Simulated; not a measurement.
# Sn2Ca6H4, r2SCAN: a self-consistent calculation at fixed positions

Program: an electronic-structure code (development build), plane waves with its own PAW datasets. The cell is a slab in vacuum. It was generated, and needn't be a real material.

## Input

Lengths are in Å, energies in eV and positions fractional. Keys for the starting density, mixing and convergence are left out.

```yaml
crystal:
  lattice:
    - [7.217287, 0.0, 0.0]
    - [-1.833316, -7.166923, 0.0]
    - [0.0, 0.0, 20.978295]
  atoms:
    - { symbol: Sn, position: [0.310345, 0.69343, 0.40518069] }
    - { symbol: Sn, position: [0.731245, 0.318897, 0.52931932] }
    - { symbol: Ca, position: [0.900375, 0.114889, 0.40600387] }
    - { symbol: Ca, position: [0.138162, 0.893399, 0.53034003] }
    - { symbol: Ca, position: [0.821746, 0.603312, 0.41094217] }
    - { symbol: Ca, position: [0.218237, 0.403172, 0.52890734] }
    - { symbol: Ca, position: [0.622724, 0.819114, 0.53010791] }
    - { symbol: Ca, position: [0.406327, 0.185386, 0.4100675] }
    - { symbol: H, position: [0.16687, 0.157194, 0.46073874] }
    - { symbol: H, position: [0.908646, 0.861432, 0.58901325] }
    - { symbol: H, position: [0.861122, 0.846654, 0.46477393] }
    - { symbol: H, position: [0.192349, 0.151022, 0.59481931] }
kpoints:
  mp_grid: { grid: [3, 3, 1], shift: [0.5, 0.0, 0.0] }
magnetization:
  spin_polarized: false
scf:
  occupations: { method: fermi_dirac }
  lower_state_search: "off"
hamiltonian:
  pseudopotentials: { kind: paw }
  xc: r2scan
efield:
  axis: 3
  dipole_correction: true
basis:
  ecutwfc: 500
```

## Result

- Free energy: -23072.6055 eV per cell, -1922.7171 eV per atom (its zero depends on the PAW datasets)
- Energy extrapolated to zero smearing: -23072.5798 eV per cell
- Valence electrons: 92
- k-points at the start of the run: 5
- Spin: not polarised

Electrons near each atom are the smooth valence density's integral over a sphere (radii in Å: Sn 1.40, Ca 1.40, H 0.66). The spheres may overlap, only waves up to 11 Å⁻¹ are summed, and the values aren't ionic charges.

| Atom | Electrons |
|---|---|
| Sn 1 | 12.15 |
| Sn 2 | 12.16 |
| Ca 3 | 8.36 |
| Ca 4 | 8.44 |
| Ca 5 | 8.38 |
| Ca 6 | 8.36 |
| Ca 7 | 8.35 |
| Ca 8 | 8.39 |
| H 9 | 0.72 |
| H 10 | 0.65 |
| H 11 | 0.71 |
| H 12 | 0.62 |

Long-wave Fourier components of the smooth valence density, as its integral over the cell times exp(-iG·r), in electrons:

| h k l | d, Å | Re | Im |
|---|---|---|---|
| 0 0 1 | 20.978 | -82.4 | -15.0 |
| 0 0 2 | 10.489 | 57.7 | 21.8 |
| 0 1 0 | 7.167 | -0.93 | 0.12 |
| 0 0 3 | 6.993 | -27.6 | -17.0 |
| 1 0 0 | 6.992 | 0.98 | -0.69 |
| 0 1 1 | 6.782 | 3.80 | 1.53 |
| 0 1 -1 | 6.782 | -1.88 | -0.51 |
| 1 0 1 | 6.633 | -3.78 | 1.02 |
| 1 0 -1 | 6.633 | 1.95 | -1.28 |
| 0 1 2 | 5.918 | -5.54 | -3.52 |
| 0 1 -2 | 5.918 | 3.48 | -0.49 |
| 1 0 2 | 5.818 | 5.33 | 0.36 |
| 1 0 -2 | 5.818 | -3.89 | 3.85 |
| 1 -1 0 | 5.770 | -4.11 | -0.13 |

This state isn't known to be the ground state.
